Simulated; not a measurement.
# V2Fe4O8, PBE +U: a self-consistent calculation at fixed positions

Program: an electronic-structure code (development build), plane waves with its own PAW datasets. The cell is a known structure type with other elements put in, at an estimated volume. It was generated, and needn't be a real material.

## Input

Lengths are in Å, energies in eV and positions fractional. Keys for the starting density, mixing and convergence are left out.

```yaml
crystal:
  lattice:
    - [0.0, 4.0918357, 4.0918357]
    - [4.0918357, 0.0, 4.0918357]
    - [4.0918357, 4.0918357, 0.0]
  atoms:
    - { symbol: V, position: [0.125, 0.125, 0.125], spin: 2.0 }
    - { symbol: V, position: [0.875, 0.875, 0.875], spin: 2.0 }
    - { symbol: Fe, position: [0.5, 0.5, 0.5], spin: 4.0 }
    - { symbol: Fe, position: [0.0, 0.5, 0.5], spin: 4.0 }
    - { symbol: Fe, position: [0.5, 0.5, 0.0], spin: 4.0 }
    - { symbol: Fe, position: [0.5, 0.0, 0.5], spin: 4.0 }
    - { symbol: O, position: [0.2615, 0.2615, 0.2615], spin: 0.0 }
    - { symbol: O, position: [0.2845, 0.7385, 0.7385], spin: 0.0 }
    - { symbol: O, position: [0.2615, 0.2615, 0.7155], spin: 0.0 }
    - { symbol: O, position: [0.7385, 0.2845, 0.7385], spin: 0.0 }
    - { symbol: O, position: [0.7155, 0.2615, 0.2615], spin: 0.0 }
    - { symbol: O, position: [0.7385, 0.7385, 0.7385], spin: 0.0 }
    - { symbol: O, position: [0.2615, 0.7155, 0.2615], spin: 0.0 }
    - { symbol: O, position: [0.7385, 0.7385, 0.2845], spin: 0.0 }
kpoints:
  mp_grid: { grid: [4, 4, 4], shift: [0.0, 0.0, 0.0] }
magnetization:
  spin_polarized: true
scf:
  occupations: { method: fermi_dirac, width: 0.0108 }
  lower_state_search: full
hamiltonian:
  pseudopotentials: { kind: paw }
  xc: pbe
  hubbard:
    projectors: all-electron-ortho-atomic
    sites: [{ species: Fe, l: d, u_eff: 3.7 }, { species: V, l: d, u_eff: 6.7 }]
basis:
  ecutwfc: 420
```

## Result

- Free energy: -28270.4183 eV per cell, -2019.3156 eV per atom (its zero depends on the PAW datasets)
- Energy extrapolated to zero smearing: -28270.4183 eV per cell
- Valence electrons: 138
- k-points at the start of the run: 36 (the crystal's symmetry wasn't imposed)
- Spin: collinear
- Total spin moment of the cell: about 2.0 μB

Electrons near each atom are the smooth valence density's integral over a sphere (radii in Å: V 1.40, Fe 1.40, O 0.95). The spheres may overlap, only waves up to 11 Å⁻¹ are summed, and the values aren't ionic charges. The spin moments are the program's own, from other spheres that don't overlap.

| Atom | Electrons | Spin moment, μB |
|---|---|---|
| V 1 | 12.67 | 1.57 |
| V 2 | 12.67 | 1.57 |
| Fe 3 | 16.41 | -3.77 |
| Fe 4 | 16.41 | -3.77 |
| Fe 5 | 16.59 | 3.15 |
| Fe 6 | 16.60 | 3.13 |
| O 7 | 5.85 | -0.07 |
| O 8 | 5.85 | -0.07 |
| O 9 | 5.86 | -0.16 |
| O 10 | 5.86 | -0.14 |
| O 11 | 5.85 | -0.07 |
| O 12 | 5.85 | -0.07 |
| O 13 | 5.86 | -0.14 |
| O 14 | 5.86 | -0.16 |

Long-wave Fourier components of the smooth valence density, as its integral over the cell times exp(-iG·r), in electrons:

| h k l | d, Å | Re | Im |
|---|---|---|---|
| 0 0 1 | 4.725 | -17.0 | 0.00 |
| 0 1 0 | 4.725 | -17.0 | 0.00 |
| 1 0 0 | 4.725 | -17.3 | 0.00 |
| 1 1 1 | 4.725 | 17.3 | 0.00 |
| 0 1 1 | 4.092 | -0.36 | 0.00 |
| 1 0 1 | 4.092 | 0.04 | 0.00 |
| 1 1 0 | 4.092 | -0.04 | 0.00 |
| 0 1 -1 | 2.893 | 16.5 | 0.00 |
| 1 0 -1 | 2.893 | 16.7 | 0.00 |
| 1 1 2 | 2.893 | -16.7 | 0.00 |
| 1 2 1 | 2.893 | -16.8 | 0.00 |
| 1 -1 0 | 2.893 | 16.7 | 0.00 |
| 2 1 1 | 2.893 | -17.1 | 0.00 |
| 0 1 2 | 2.467 | -28.9 | 0.00 |

This state isn't known to be the ground state.
